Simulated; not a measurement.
# Ge4La2, r2SCAN: a self-consistent calculation at fixed positions

Program: an electronic-structure code (development build), plane waves with its own PAW datasets. The cell is a known structure type with other elements put in, at an estimated volume. It was generated, and needn't be a real material.

## Input

Lengths are in Å, energies in eV and positions fractional. Keys for the starting density, mixing and convergence are left out.

```yaml
crystal:
  lattice:
    - [0.0, 4.225351, 0.0]
    - [4.225351, 0.0, 0.0]
    - [2.112676, 2.112676, -6.968592]
  atoms:
    - { symbol: Ge, position: [0.416, 0.416, 0.168] }
    - { symbol: Ge, position: [0.166, 0.666, 0.668] }
    - { symbol: Ge, position: [0.334, 0.834, 0.332] }
    - { symbol: Ge, position: [0.584, 0.584, 0.832] }
    - { symbol: La, position: [0.0, 0.0, 0.0] }
    - { symbol: La, position: [0.75, 0.25, 0.5] }
kpoints:
  mp_grid: { grid: [5, 5, 3], shift: [0.5, 0.5, 0.0] }
magnetization:
  spin_polarized: false
scf:
  occupations: { method: gaussian, width: 0.0102 }
  lower_state_search: "off"
hamiltonian:
  pseudopotentials: { kind: paw }
  xc: r2scan
basis:
  ecutwfc: 500
```

## Result

- Free energy: -29744.5742 eV per cell, -4957.4290 eV per atom (its zero depends on the PAW datasets)
- Energy extrapolated to zero smearing: -29744.5740 eV per cell
- Valence electrons: 78
- k-points at the start of the run: 24
- Spin: not polarised

Electrons near each atom are the smooth valence density's integral over a sphere (radii in Å: Ge 1.40, La 1.40). The spheres may overlap, only waves up to 11 Å⁻¹ are summed, and the values aren't ionic charges.

| Atom | Electrons |
|---|---|
| Ge 1 | 13.39 |
| Ge 2 | 13.39 |
| Ge 3 | 13.39 |
| Ge 4 | 13.39 |
| La 5 | 8.34 |
| La 6 | 8.34 |

Long-wave Fourier components of the smooth valence density, as its integral over the cell times exp(-iG·r), in electrons:

| h k l | d, Å | Re | Im |
|---|---|---|---|
| 0 1 0 | 4.044 | -13.3 | 13.3 |
| 0 1 1 | 4.044 | -13.3 | -13.3 |
| 1 0 0 | 4.044 | -13.3 | -13.3 |
| 1 0 1 | 4.044 | -13.3 | 13.3 |
| 0 0 2 | 3.484 | -11.7 | 0.00 |
| 0 1 -1 | 3.126 | 4.45 | 4.45 |
| 1 0 -1 | 3.126 | 4.45 | -4.45 |
| 0 1 2 | 3.126 | 4.45 | -4.45 |
| 1 0 2 | 3.126 | 4.45 | 4.45 |
| 1 1 2 | 2.746 | 24.8 | 0.00 |
| 1 -1 1 | 2.746 | 24.8 | 0.00 |
| 1 -1 -1 | 2.746 | 24.8 | 0.00 |
| 1 1 0 | 2.746 | 24.8 | 0.00 |
| 0 1 3 | 2.327 | 16.7 | 16.7 |

This state isn't known to be the ground state.
